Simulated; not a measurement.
# ClLuO4Bi2, a composed functional: a self-consistent calculation at fixed positions

Program: an electronic-structure code (development build), plane waves with its own PAW datasets. The cell is strained, with displaced atoms. It was generated, and needn't be a real material.

## Input

Lengths are in Å, energies in eV and positions fractional. Keys for the starting density, mixing and convergence are left out.

```yaml
crystal:
  lattice:
    - [3.992023, 0.025347, -0.026187]
    - [0.025347, 3.881314, -0.050655]
    - [-0.060658, -0.117337, 8.792484]
  atoms:
    - { symbol: Cl, position: [0.971616, 0.992096, 0.488545] }
    - { symbol: Lu, position: [0.999595, 0.028352, 0.998032] }
    - { symbol: O, position: [0.531586, 0.987816, 0.863137] }
    - { symbol: O, position: [0.970956, 0.463872, 0.846503] }
    - { symbol: O, position: [0.487963, 0.992945, 0.15431] }
    - { symbol: O, position: [0.960594, 0.481343, 0.147911] }
    - { symbol: Bi, position: [0.511831, 0.467094, 0.710175] }
    - { symbol: Bi, position: [0.537211, 0.55664, 0.275454] }
kpoints:
  mp_grid: { grid: [5, 5, 2], shift: [0.0, 0.5, 0.0] }
magnetization:
  spin_polarized: false
scf:
  occupations: { method: fermi_dirac, width: 0.0613 }
  lower_state_search: "off"
hamiltonian:
  pseudopotentials: { kind: paw }
  xc: { exchange: { pbe: 0.63, rpbe: 0.37 }, correlation: lyp }
basis:
  ecutwfc: 420
```

## Result

- Free energy: -42861.6713 eV per cell, -5357.7089 eV per atom (its zero depends on the PAW datasets)
- Energy extrapolated to zero smearing: -42861.6713 eV per cell
- Valence electrons: 86
- k-points at the start of the run: 26
- Spin: not polarised

Electrons near each atom are the smooth valence density's integral over a sphere (radii in Å: Cl 1.28, Lu 1.40, O 0.95, Bi 1.40). The spheres may overlap, only waves up to 11 Å⁻¹ are summed, and the values aren't ionic charges.

| Atom | Electrons |
|---|---|
| Cl 1 | 6.22 |
| Lu 2 | 22.99 |
| O 3 | 5.67 |
| O 4 | 5.70 |
| O 5 | 5.74 |
| O 6 | 5.75 |
| Bi 7 | 12.62 |
| Bi 8 | 12.89 |

Long-wave Fourier components of the smooth valence density, as its integral over the cell times exp(-iG·r), in electrons:

| h k l | d, Å | Re | Im |
|---|---|---|---|
| 0 0 1 | 8.790 | 25.5 | -0.73 |
| 0 0 2 | 4.395 | 0.01 | -0.28 |
| 1 0 0 | 3.991 | 4.75 | 6.77 |
| 0 1 0 | 3.880 | 5.34 | -2.98 |
| 1 0 -1 | 3.652 | 17.5 | 0.01 |
| 1 0 1 | 3.616 | 18.8 | 0.94 |
| 0 1 -1 | 3.584 | 12.9 | -3.55 |
| 0 1 1 | 3.516 | 23.4 | -4.77 |
| 1 0 -2 | 2.974 | 35.2 | -4.07 |
| 0 1 -2 | 2.947 | 35.4 | -6.19 |
| 1 0 2 | 2.936 | 32.3 | -0.10 |
| 0 0 3 | 2.930 | 5.75 | 1.98 |
| 0 1 2 | 2.872 | 32.2 | -0.93 |
| 1 1 0 | 2.800 | 16.0 | -8.50 |

This state isn't known to be the ground state.
